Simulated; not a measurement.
# LaBi, PBEsol: a self-consistent calculation at fixed positions

Program: an electronic-structure code (development build), plane waves with its own PAW datasets. The cell matches entry 9008657 of the Crystallography Open Database, at 0.993 times its volume per atom.

## Input

Lengths are in Å, energies in eV and positions fractional. Keys for the starting density, mixing and convergence are left out.

```yaml
crystal:
  lattice:
    - [0.0, 3.275171, 3.275171]
    - [3.275171, 0.0, 3.275171]
    - [3.275171, 3.275171, 0.0]
  atoms:
    - { symbol: La, position: [0.0, 0.0, 0.0] }
    - { symbol: Bi, position: [0.5, 0.5, 0.5] }
kpoints:
  mp_grid: { grid: [5, 5, 5], shift: [0.0, 0.0, 0.0] }
magnetization:
  spin_polarized: false
scf:
  occupations: { method: fermi_dirac }
  lower_state_search: "off"
hamiltonian:
  pseudopotentials: { kind: paw }
  xc: pbesol
basis:
  ecutwfc: 420
```

## Result

- Free energy: -18405.3936 eV per cell, -9202.6968 eV per atom (its zero depends on the PAW datasets)
- Energy extrapolated to zero smearing: -18405.3848 eV per cell
- Valence electrons: 26
- k-points at the start of the run: 10
- Spin: not polarised

Electrons near each atom are the smooth valence density's integral over a sphere (radii in Å: La 1.40, Bi 1.40). The spheres may overlap, only waves up to 11 Å⁻¹ are summed, and the values aren't ionic charges.

| Atom | Electrons |
|---|---|
| La 1 | 8.18 |
| Bi 2 | 13.06 |

Long-wave Fourier components of the smooth valence density, as its integral over the cell times exp(-iG·r), in electrons:

| h k l | d, Å | Re | Im |
|---|---|---|---|
| 0 0 1 | 3.782 | -4.34 | 0.00 |
| 0 1 0 | 3.782 | -4.34 | 0.00 |
| 1 0 0 | 3.782 | -4.34 | 0.00 |
| 1 1 1 | 3.782 | -4.34 | 0.00 |
| 0 1 1 | 3.275 | 13.2 | 0.00 |
| 1 0 1 | 3.275 | 13.2 | 0.00 |
| 1 1 0 | 3.275 | 13.2 | 0.00 |
| 0 1 -1 | 2.316 | 7.87 | 0.00 |
| 1 0 -1 | 2.316 | 7.87 | 0.00 |
| 1 1 2 | 2.316 | 7.87 | 0.00 |
| 1 2 1 | 2.316 | 7.87 | 0.00 |
| 1 -1 0 | 2.316 | 7.87 | 0.00 |
| 2 1 1 | 2.316 | 7.87 | 0.00 |
| 1 1 -1 | 1.975 | -2.78 | 0.00 |

This state isn't known to be the ground state.
